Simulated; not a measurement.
# Y2Se6Ag2Ba2S, PBE: a self-consistent calculation at fixed positions

Program: an electronic-structure code (development build), plane waves with its own PAW datasets. The cell is a crystal's, with a point defect. It was generated, and needn't be a real material.

## Input

Lengths are in Å, energies in eV and positions fractional. Keys for the starting density, mixing and convergence are left out.

```yaml
crystal:
  lattice:
    - [4.393536, 0.005308, 0.043541]
    - [2.187984, -6.971338, 0.049531]
    - [-0.109249, 0.04209, -10.929183]
  atoms:
    - { symbol: "Y", position: [0.987557, 0.009169, 0.997786] }
    - { symbol: "Y", position: [0.004743, 0.000814, 0.503456] }
    - { symbol: Se, position: [0.6451, 0.716864, 0.952288] }
    - { symbol: Se, position: [0.362937, 0.275877, 0.449924] }
    - { symbol: Se, position: [0.37407, 0.274652, 0.044097] }
    - { symbol: Se, position: [0.659633, 0.720058, 0.55167] }
    - { symbol: Ag, position: [0.551802, 0.927488, 0.747689] }
    - { symbol: Ag, position: [0.452137, 0.058655, 0.252035] }
    - { symbol: Se, position: [0.109161, 0.837595, 0.245956] }
    - { symbol: Se, position: [0.940269, 0.1553, 0.746892] }
    - { symbol: Ba, position: [0.277251, 0.501684, 0.746775] }
    - { symbol: Ba, position: [0.770768, 0.512255, 0.244794] }
    - { symbol: S, position: [0.721839, 0.414311, 0.53646] }
kpoints:
  mp_grid: { grid: [4, 3, 2], shift: [0.0, 0.0, 0.0] }
magnetization:
  spin_polarized: false
scf:
  occupations: { method: fermi_dirac }
  lower_state_search: "off"
hamiltonian:
  pseudopotentials: { kind: paw }
  xc: pbe
basis:
  ecutwfc: 420
```

## Result

- Free energy: -68509.3012 eV per cell, -5269.9462 eV per atom (its zero depends on the PAW datasets)
- Energy extrapolated to zero smearing: -68509.2714 eV per cell
- Valence electrons: 182
- k-points at the start of the run: 14
- Spin: not polarised

Electrons near each atom are the smooth valence density's integral over a sphere (radii in Å: Y 1.40, Se 1.40, Ag 1.40, Ba 1.40, S 1.32). The spheres may overlap, only waves up to 11 Å⁻¹ are summed, and the values aren't ionic charges.

| Atom | Electrons |
|---|---|
| Y 1 | 8.72 |
| Y 2 | 8.79 |
| Se 3 | 15.02 |
| Se 4 | 15.17 |
| Se 5 | 15.03 |
| Se 6 | 15.28 |
| Ag 7 | 18.11 |
| Ag 8 | 18.10 |
| Se 9 | 15.13 |
| Se 10 | 15.12 |
| Ba 11 | 7.36 |
| Ba 12 | 7.34 |
| S 13 | 5.61 |

Long-wave Fourier components of the smooth valence density, as its integral over the cell times exp(-iG·r), in electrons:

| h k l | d, Å | Re | Im |
|---|---|---|---|
| 0 0 1 | 10.927 | -5.42 | 2.15 |
| 0 1 0 | 6.974 | 35.8 | -1.00 |
| 0 1 -1 | 5.900 | 8.51 | 3.57 |
| 0 1 1 | 5.858 | -1.94 | 1.31 |
| 0 0 2 | 5.464 | -7.87 | -3.91 |
| 0 1 -2 | 4.317 | -28.4 | -6.10 |
| 0 1 2 | 4.285 | -26.6 | -3.86 |
| 1 0 0 | 4.193 | -26.2 | 3.26 |
| 1 1 0 | 4.187 | -24.6 | -5.45 |
| 1 1 -1 | 3.938 | -17.0 | 2.08 |
| 1 0 -1 | 3.937 | 23.7 | -4.16 |
| 1 0 1 | 3.893 | -25.1 | -1.71 |
| 1 1 1 | 3.882 | 15.7 | 3.23 |
| 0 0 3 | 3.642 | 0.09 | 3.52 |

This state isn't known to be the ground state.
